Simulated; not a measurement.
# SeO6Cd2Nb, PBE with spin-orbit coupling: a self-consistent calculation at fixed positions

Program: an electronic-structure code (development build), plane waves with its own PAW datasets. The cell is a known structure type with other elements put in, at an estimated volume. It was generated, and needn't be a real material.

## Input

Lengths are in Å, energies in eV and positions fractional. Keys for the starting density, mixing and convergence are left out.

```yaml
crystal:
  lattice:
    - [0.0, 3.944064, 3.944064]
    - [3.944064, 0.0, 3.944064]
    - [3.944064, 3.944064, 0.0]
  atoms:
    - { symbol: Se, position: [0.0, 0.0, 0.0] }
    - { symbol: O, position: [0.7335, 0.2665, 0.2665] }
    - { symbol: O, position: [0.2665, 0.7335, 0.2665] }
    - { symbol: O, position: [0.2665, 0.7335, 0.7335] }
    - { symbol: O, position: [0.7335, 0.2665, 0.7335] }
    - { symbol: O, position: [0.2665, 0.2665, 0.7335] }
    - { symbol: O, position: [0.7335, 0.7335, 0.2665] }
    - { symbol: Cd, position: [0.25, 0.25, 0.25] }
    - { symbol: Cd, position: [0.75, 0.75, 0.75] }
    - { symbol: Nb, position: [0.5, 0.5, 0.5] }
kpoints:
  mp_grid: { grid: [4, 4, 4], shift: [0.0, 0.0, 0.0] }
magnetization:
  noncollinear: true
  spin_orbit: true
scf:
  occupations: { method: gaussian, width: 0.0687 }
hamiltonian:
  pseudopotentials: { kind: paw_fr }
  xc: pbe
basis:
  ecutwfc: 420
```

## Result

- Free energy: -29935.5669 eV per cell, -2993.5567 eV per atom (its zero depends on the PAW datasets)
- Energy extrapolated to zero smearing: -29935.5648 eV per cell
- Valence electrons: 105
- k-points at the start of the run: 8
- Spin: spinor wavefunctions, with every site's spin moment under 0.01 μB

Electrons near each atom are the smooth valence density's integral over a sphere (radii in Å: Se 1.40, O 0.95, Cd 1.40, Nb 1.40). The spheres may overlap, only waves up to 11 Å⁻¹ are summed, and the values aren't ionic charges.

| Atom | Electrons |
|---|---|
| Se 1 | 14.93 |
| O 2 | 5.74 |
| O 3 | 5.74 |
| O 4 | 5.74 |
| O 5 | 5.74 |
| O 6 | 5.74 |
| O 7 | 5.74 |
| Cd 8 | 18.42 |
| Cd 9 | 18.42 |
| Nb 10 | 13.52 |

Long-wave Fourier components of the smooth valence density, as its integral over the cell times exp(-iG·r), in electrons:

| h k l | d, Å | Re | Im |
|---|---|---|---|
| 0 0 1 | 4.554 | 0.28 | 0.00 |
| 0 1 0 | 4.554 | 0.28 | 0.00 |
| 1 0 0 | 4.554 | 0.28 | 0.00 |
| 1 1 1 | 4.554 | 0.28 | 0.00 |
| 0 1 1 | 3.944 | 0.04 | 0.00 |
| 1 0 1 | 3.944 | 0.04 | 0.00 |
| 1 1 0 | 3.944 | 0.04 | 0.00 |
| 0 1 -1 | 2.789 | 33.6 | 0.00 |
| 1 0 -1 | 2.789 | 33.6 | 0.00 |
| 1 1 2 | 2.789 | 33.6 | 0.00 |
| 1 2 1 | 2.789 | 33.6 | 0.00 |
| 1 -1 0 | 2.789 | 33.6 | 0.00 |
| 2 1 1 | 2.789 | 33.6 | 0.00 |
| 0 1 2 | 2.378 | 4.81 | 0.00 |

This state isn't known to be the ground state.
